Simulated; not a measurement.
# SnLuAu, r2SCAN: a self-consistent calculation at fixed positions

Program: an electronic-structure code (development build), plane waves with its own PAW datasets. The cell is strained, with displaced atoms. It was generated, and needn't be a real material.

## Input

Lengths are in Å, energies in eV and positions fractional. Keys for the starting density, mixing and convergence are left out.

```yaml
crystal:
  lattice:
    - [0.061003, 3.271194, 3.270544]
    - [3.255767, -0.025429, 3.356976]
    - [3.125718, 3.227577, 0.10462]
  atoms:
    - { symbol: Sn, position: [0.026047, 0.98638, 0.980733] }
    - { symbol: Lu, position: [0.506389, 0.472807, 0.504951] }
    - { symbol: Au, position: [0.18514, 0.247044, 0.296943] }
kpoints:
  mp_grid: { grid: [5, 5, 5], shift: [0.0, 0.5, 0.5] }
magnetization:
  spin_polarized: false
scf:
  occupations: { method: gaussian, width: 0.0485 }
  lower_state_search: "off"
hamiltonian:
  pseudopotentials: { kind: paw }
  xc: r2scan
basis:
  ecutwfc: 500
```

## Result

- Free energy: -33947.6891 eV per cell, -11315.8964 eV per atom (its zero depends on the PAW datasets)
- Energy extrapolated to zero smearing: -33947.6889 eV per cell
- Valence electrons: 58
- k-points at the start of the run: 63
- Spin: not polarised

Electrons near each atom are the smooth valence density's integral over a sphere (radii in Å: Sn 1.40, Lu 1.40, Au 1.40). The spheres may overlap, only waves up to 11 Å⁻¹ are summed, and the values aren't ionic charges.

| Atom | Electrons |
|---|---|
| Sn 1 | 12.49 |
| Lu 2 | 23.02 |
| Au 3 | 18.27 |

Long-wave Fourier components of the smooth valence density, as the integral over the cell of the density times exp(-iG·r), in electrons:

| h k l | d, Å | Re | Im |
|---|---|---|---|
| 0 1 0 | 3.820 | -9.08 | -16.5 |
| 1 1 1 | 3.779 | -11.3 | 12.3 |
| 1 0 0 | 3.683 | -4.17 | -13.3 |
| 0 0 1 | 3.617 | -13.5 | -11.2 |
| 1 0 1 | 3.261 | 14.2 | -3.09 |
| 1 1 0 | 3.257 | 15.1 | -3.52 |
| 0 1 1 | 3.155 | 14.1 | 7.55 |
| 1 2 1 | 2.337 | 29.0 | 6.00 |
| 2 1 1 | 2.312 | 27.9 | 4.60 |
| 0 1 -1 | 2.297 | 28.4 | 5.32 |
| 1 -1 0 | 2.293 | 27.8 | -1.20 |
| 1 1 2 | 2.244 | 28.2 | 0.57 |
| 1 0 -1 | 2.202 | 25.5 | 3.49 |
| 1 2 0 | 1.992 | -9.84 | 2.49 |

This state isn't known to be the ground state.
